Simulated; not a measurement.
# F12Sb2Mn, PBE: a self-consistent calculation at fixed positions

Program: an electronic-structure code (development build), plane waves with its own PAW datasets. The cell is strained, with displaced atoms. It was generated, and needn't be a real material.

## Input

Lengths are in Å, energies in eV and positions fractional. Keys for the starting density, mixing and convergence are left out.

```yaml
crystal:
  lattice:
    - [5.289674, 0.01698, -0.12944]
    - [2.632684, 5.001755, -0.005718]
    - [-0.071331, 2.834266, 8.619311]
  atoms:
    - { symbol: F, position: [0.945579, 0.236776, 0.562023] }
    - { symbol: F, position: [0.034766, 0.753852, 0.42393] }
    - { symbol: F, position: [0.968995, 0.238774, 0.870103] }
    - { symbol: F, position: [0.997493, 0.76667, 0.123216] }
    - { symbol: Sb, position: [0.225143, 0.978301, 0.758251] }
    - { symbol: Sb, position: [0.739052, 0.013787, 0.241136] }
    - { symbol: F, position: [0.52776, 0.749746, 0.936491] }
    - { symbol: F, position: [0.481093, 0.20371, 0.071437] }
    - { symbol: Mn, position: [0.469848, 0.518671, 0.474356] }
    - { symbol: F, position: [0.454844, 0.816289, 0.631173] }
    - { symbol: F, position: [0.534144, 0.208935, 0.374653] }
    - { symbol: F, position: [0.044237, 0.754972, 0.786551] }
    - { symbol: F, position: [0.94979, 0.25255, 0.206377] }
    - { symbol: F, position: [0.432631, 0.233033, 0.697711] }
    - { symbol: F, position: [0.597163, 0.762626, 0.317802] }
kpoints:
  mp_grid: { grid: [4, 4, 2], shift: [0.5, 0.0, 0.0] }
magnetization:
  spin_polarized: false
scf:
  occupations: { method: fermi_dirac }
  lower_state_search: "off"
hamiltonian:
  pseudopotentials: { kind: paw }
  xc: pbe
basis:
  ecutwfc: 420
```

## Result

- Free energy: -26563.3024 eV per cell, -1770.8868 eV per atom (its zero depends on the PAW datasets)
- Energy extrapolated to zero smearing: -26563.1567 eV per cell
- Valence electrons: 129
- k-points at the start of the run: 16
- Spin: not polarised

Electrons near each atom are the smooth valence density's integral over a sphere (radii in Å: F 0.96, Sb 1.40, Mn 1.40). The spheres may overlap, only waves up to 11 Å⁻¹ are summed, and the values aren't ionic charges.

| Atom | Electrons |
|---|---|
| F 1 | 6.72 |
| F 2 | 6.76 |
| F 3 | 6.63 |
| F 4 | 6.65 |
| Sb 5 | 13.99 |
| Sb 6 | 14.35 |
| F 7 | 6.69 |
| F 8 | 6.81 |
| Mn 9 | 14.02 |
| F 10 | 6.79 |
| F 11 | 6.76 |
| F 12 | 6.70 |
| F 13 | 6.62 |
| F 14 | 6.64 |
| F 15 | 6.78 |

Long-wave Fourier components of the smooth valence density, as the integral over the cell of the density times exp(-iG·r), in electrons:

| h k l | d, Å | Re | Im |
|---|---|---|---|
| 0 0 1 | 8.581 | -13.6 | -2.32 |
| 0 1 1 | 4.856 | 9.73 | 1.32 |
| 0 1 0 | 4.725 | 19.1 | 1.90 |
| 1 1 0 | 4.636 | 13.9 | 2.08 |
| 1 0 0 | 4.594 | -9.79 | 1.07 |
| 1 0 -1 | 4.403 | -16.0 | -0.83 |
| 1 1 1 | 4.322 | 14.9 | 1.65 |
| 0 0 2 | 4.290 | -14.5 | 4.37 |
| 1 1 -1 | 3.873 | -38.5 | -4.11 |
| 0 1 2 | 3.858 | -39.8 | -5.08 |
| 1 0 1 | 3.770 | 40.6 | 5.55 |
| 0 1 -1 | 3.667 | 12.6 | -3.06 |
| 1 0 -2 | 3.473 | -11.4 | 1.53 |
| 1 1 2 | 3.377 | 12.1 | 3.50 |

This state isn't known to be the ground state. Spin polarisation was switched off, and a magnetic state may lie much lower.
